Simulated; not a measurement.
# BaTiO3, PBE: a self-consistent calculation at fixed positions

Program: an electronic-structure code (development build), plane waves with its own PAW datasets. The cell is a slab in vacuum. It was generated, and needn't be a real material.

## Input

Lengths are in Å, energies in eV and positions fractional. Keys for the starting density, mixing and convergence are left out.

```yaml
crystal:
  lattice:
    - [3.994484, 0.0, 0.0]
    - [0.149154, 4.072328, 0.0]
    - [0.0, 0.0, 19.26570667]
  atoms:
    - { symbol: Ba, position: [0.998914, 0.976607, 0.45330713] }
    - { symbol: Ti, position: [0.507125, 0.478398, 0.54585064] }
    - { symbol: O, position: [0.980365, 0.484013, 0.54797356] }
    - { symbol: O, position: [0.518566, 0.484482, 0.44902259] }
    - { symbol: O, position: [0.508422, 0.985703, 0.55097742] }
kpoints:
  mp_grid: { grid: [5, 5, 1], shift: [0.0, 0.5, 0.0] }
magnetization:
  spin_polarized: false
scf:
  occupations: { method: fermi_dirac }
hamiltonian:
  pseudopotentials: { kind: paw }
  xc: pbe
basis:
  ecutwfc: 420
efield:
  axis: 3
  dipole_correction: true
```

## Result

- Free energy: -10157.9189 eV per cell, -2031.5838 eV per atom (its zero depends on the PAW datasets)
- Energy extrapolated to zero smearing: -10157.9189 eV per cell
- Valence electrons: 40
- k-points at the start of the run: 13
- Spin: not polarised

Electrons near each atom are the smooth valence density's integral over a sphere (radii in Å: Ba 1.40, Ti 1.40, O 0.95). The spheres may overlap, only waves up to 11 Å⁻¹ are summed, and the values aren't ionic charges.

| Atom | Electrons |
|---|---|
| Ba 1 | 7.41 |
| Ti 2 | 11.62 |
| O 3 | 5.67 |
| O 4 | 5.64 |
| O 5 | 5.64 |

Long-wave Fourier components of the smooth valence density, as its integral over the cell times exp(-iG·r), in electrons:

| h k l | d, Å | Re | Im |
|---|---|---|---|
| 0 0 1 | 19.266 | -37.7 | 2.39 |
| 0 0 2 | 9.633 | 31.2 | -4.62 |
| 0 0 3 | 6.422 | -21.9 | 6.48 |
| 0 0 4 | 4.816 | 11.4 | -7.80 |
| 0 1 0 | 4.072 | -8.48 | -0.96 |
| 1 0 0 | 3.992 | -8.53 | 1.98 |
| 0 1 1 | 3.984 | 8.50 | -1.09 |
| 0 1 -1 | 3.984 | 7.74 | 2.94 |
| 1 0 1 | 3.909 | 7.91 | -4.09 |
| 1 0 -1 | 3.909 | 8.29 | 0.36 |
| 0 0 5 | 3.853 | -1.62 | 8.42 |
| 0 1 2 | 3.751 | -7.77 | 2.92 |
| 0 1 -2 | 3.751 | -6.35 | -4.54 |
| 1 0 2 | 3.688 | -6.52 | 5.63 |

This state isn't known to be the ground state.
